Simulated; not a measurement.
# Ti2N2Br2, a composed functional: a self-consistent calculation at fixed positions

Program: an electronic-structure code (development build), plane waves with its own PAW datasets. The cell is strained, with displaced atoms. It was generated, and needn't be a real material.

## Input

Lengths are in Å, energies in eV and positions fractional. Keys for the starting density, mixing and convergence are left out.

```yaml
crystal:
  lattice:
    - [3.833206, -0.139609, 0.03118]
    - [-0.11906, 3.384646, 0.064785]
    - [0.066156, 0.161178, 8.507774]
  atoms:
    - { symbol: Ti, position: [0.003149, 0.505738, 0.074647], spin: 1.0 }
    - { symbol: Ti, position: [0.479537, 0.024359, 0.92745], spin: 1.0 }
    - { symbol: "N", position: [0.986036, 0.043076, 0.95336] }
    - { symbol: "N", position: [0.500957, 0.494861, 0.052473] }
    - { symbol: Br, position: [0.981211, 0.985107, 0.327104] }
    - { symbol: Br, position: [0.498421, 0.476979, 0.688768] }
kpoints:
  mp_grid: { grid: [3, 3, 1], shift: [0, 0, 0] }
magnetization:
  spin_polarized: true
scf:
  occupations: { method: methfessel_paxton, width: 0.0209 }
hamiltonian:
  pseudopotentials: { kind: paw }
  xc: { preset: r2scan0, exx: 0.357 }
basis:
  ecutwfc: 500
```

## Result

The hybrid ran on the mesh above. Its free energy and density were then corrected to a 5×5×2 mesh, by adding the change that an r2SCAN run showed between the two meshes.

- Free energy: -11366.8614 eV per cell, -1894.4769 eV per atom (its zero depends on the PAW datasets)
- Valence electrons: 48
- k-points at the start of the run: 5
- Spin: collinear, with every site's spin moment under 0.01 μB

Electrons near each atom are the smooth valence density's integral over a sphere (radii in Å: Ti 1.40, N 1.02, Br 1.40). The spheres may overlap, only waves up to 11 Å⁻¹ are summed, and the values aren't ionic charges.

| Atom | Electrons |
|---|---|
| Ti 1 | 11.73 |
| Ti 2 | 11.74 |
| N 3 | 5.19 |
| N 4 | 5.17 |
| Br 5 | 6.09 |
| Br 6 | 6.14 |

Long-wave Fourier components of the smooth valence density, as the integral over the cell of the density times exp(-iG·r), in electrons:

| h k l | d, Å | Re | Im |
|---|---|---|---|
| 0 0 1 | 8.502 | 23.4 | -0.06 |
| 0 0 2 | 4.251 | 11.7 | 0.23 |
| 1 0 0 | 3.825 | 0.01 | -0.44 |
| 1 0 1 | 3.512 | 0.41 | -12.1 |
| 1 0 -1 | 3.465 | -0.97 | 10.2 |
| 0 1 0 | 3.376 | -0.19 | -2.29 |
| 0 1 1 | 3.181 | 1.17 | 1.17 |
| 0 1 -1 | 3.097 | -1.93 | -4.86 |
| 1 0 2 | 2.869 | 0.61 | -3.70 |
| 0 0 3 | 2.834 | 11.5 | -1.01 |
| 1 0 -2 | 2.819 | 0.24 | 2.68 |
| 0 1 2 | 2.696 | 1.47 | 16.2 |
| 1 -1 0 | 2.627 | -2.07 | -1.15 |
| 0 1 -2 | 2.595 | -0.56 | -17.7 |

This state isn't known to be the ground state. A hybrid can settle in a wrong state on a partly filled d or f shell, so these values are doubtful.
